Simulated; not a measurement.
# YTl, r2SCAN: a self-consistent calculation at fixed positions

Program: an electronic-structure code (development build), plane waves with its own PAW datasets. The cell matches entry 1527195 of the Crystallography Open Database, at 1.023 times its volume per atom.

## Input

Lengths are in Å, energies in eV and positions fractional. Keys for the starting density, mixing and convergence are left out.

```yaml
crystal:
  lattice:
    - [3.77904584, 0.0, 0.0]
    - [0.0, 3.77904584, 0.0]
    - [0.0, 0.0, 3.77904584]
  atoms:
    - { symbol: "Y", position: [0.5, 0.5, 0.5] }
    - { symbol: Tl, position: [0.0, 0.0, 0.0] }
kpoints:
  mp_grid: { grid: [5, 5, 5], shift: [0.5, 0.5, 0.5] }
magnetization:
  spin_polarized: false
scf:
  occupations: { method: fermi_dirac, width: 0.0644 }
  lower_state_search: "off"
hamiltonian:
  pseudopotentials: { kind: paw }
  xc: r2scan
basis:
  ecutwfc: 500
```

## Result

- Free energy: -15319.2590 eV per cell, -7659.6295 eV per atom (its zero depends on the PAW datasets)
- Energy extrapolated to zero smearing: -15319.2506 eV per cell
- Valence electrons: 24
- k-points at the start of the run: 10
- Spin: not polarised

Electrons near each atom are the smooth valence density's integral over a sphere (radii in Å: Y 1.40, Tl 1.40). The spheres may overlap, only waves up to 11 Å⁻¹ are summed, and the values aren't ionic charges.

| Atom | Electrons |
|---|---|
| Y 1 | 8.80 |
| Tl 2 | 11.44 |

Long-wave Fourier components of the smooth valence density, as its integral over the cell times exp(-iG·r), in electrons:

| h k l | d, Å | Re | Im |
|---|---|---|---|
| 0 0 1 | 3.779 | 2.07 | 0.00 |
| 0 1 0 | 3.779 | 2.07 | 0.00 |
| 1 0 0 | 3.779 | 2.07 | 0.00 |
| 0 1 1 | 2.672 | 10.5 | 0.00 |
| 0 1 -1 | 2.672 | 10.5 | 0.00 |
| 1 0 1 | 2.672 | 10.5 | 0.00 |
| 1 0 -1 | 2.672 | 10.5 | 0.00 |
| 1 1 0 | 2.672 | 10.5 | 0.00 |
| 1 -1 0 | 2.672 | 10.5 | 0.00 |
| 1 1 1 | 2.182 | 0.98 | 0.00 |
| 1 1 -1 | 2.182 | 0.98 | 0.00 |
| 1 -1 1 | 2.182 | 0.98 | 0.00 |
| 1 -1 -1 | 2.182 | 0.98 | 0.00 |
| 0 0 2 | 1.889 | 5.96 | 0.00 |

This state isn't known to be the ground state.
